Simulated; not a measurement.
# KSmSe2, PBEsol: a self-consistent calculation at fixed positions

Program: an electronic-structure code (development build), plane waves with its own PAW datasets. The cell is a known structure type with other elements put in, at an estimated volume. It was generated, and needn't be a real material.

## Input

Lengths are in Å, energies in eV and positions fractional. Keys for the starting density, mixing and convergence are left out.

```yaml
crystal:
  lattice:
    - [4.14968035, 0.0, 0.0]
    - [-2.07484067, 3.59372939, 0.0]
    - [0.0, -2.39581593, 7.61534184]
  atoms:
    - { symbol: K, position: [0.0, 0.0, 0.0] }
    - { symbol: Sm, position: [0.5, 0.0, 0.5] }
    - { symbol: Se, position: [0.23346, 0.46692, 0.70038] }
    - { symbol: Se, position: [0.76654, 0.53308, 0.29962] }
kpoints:
  mp_grid: { grid: [5, 5, 3], shift: [0.0, 0.5, 0.0] }
magnetization:
  spin_polarized: false
scf:
  occupations: { method: fermi_dirac, width: 0.1073 }
  lower_state_search: "off"
hamiltonian:
  pseudopotentials: { kind: paw }
  xc: pbesol
basis:
  ecutwfc: 420
```

## Result

- Free energy: -20511.6261 eV per cell, -5127.9065 eV per atom (its zero depends on the PAW datasets)
- Energy extrapolated to zero smearing: -20511.1946 eV per cell
- Valence electrons: 57
- k-points at the start of the run: 24
- Spin: not polarised

Electrons near each atom are the smooth valence density's integral over a sphere (radii in Å: K 1.40, Sm 1.40, Se 1.40). The spheres may overlap, only waves up to 11 Å⁻¹ are summed, and the values aren't ionic charges.

| Atom | Electrons |
|---|---|
| K 1 | 7.85 |
| Sm 2 | 13.73 |
| Se 3 | 15.11 |
| Se 4 | 15.11 |

Long-wave Fourier components of the smooth valence density, as its integral over the cell times exp(-iG·r), in electrons:

| h k l | d, Å | Re | Im |
|---|---|---|---|
| 0 0 1 | 7.615 | -15.5 | 0.00 |
| 0 0 2 | 3.808 | -3.80 | 0.00 |
| 0 1 -1 | 3.550 | -1.67 | 0.00 |
| 1 -1 0 | 3.550 | -1.67 | 0.00 |
| 1 0 0 | 3.550 | -1.67 | 0.00 |
| 0 1 0 | 3.428 | -7.84 | 0.00 |
| 1 -1 1 | 3.428 | -7.84 | 0.00 |
| 1 0 -1 | 3.428 | -7.84 | 0.00 |
| 0 1 -2 | 3.042 | 34.1 | 0.00 |
| 1 0 1 | 3.042 | 34.1 | 0.00 |
| 1 -1 -1 | 3.042 | 34.1 | 0.00 |
| 0 1 1 | 2.825 | 7.03 | 0.00 |
| 1 0 -2 | 2.825 | 7.03 | 0.00 |
| 1 -1 2 | 2.825 | 7.03 | 0.00 |

This state isn't known to be the ground state.
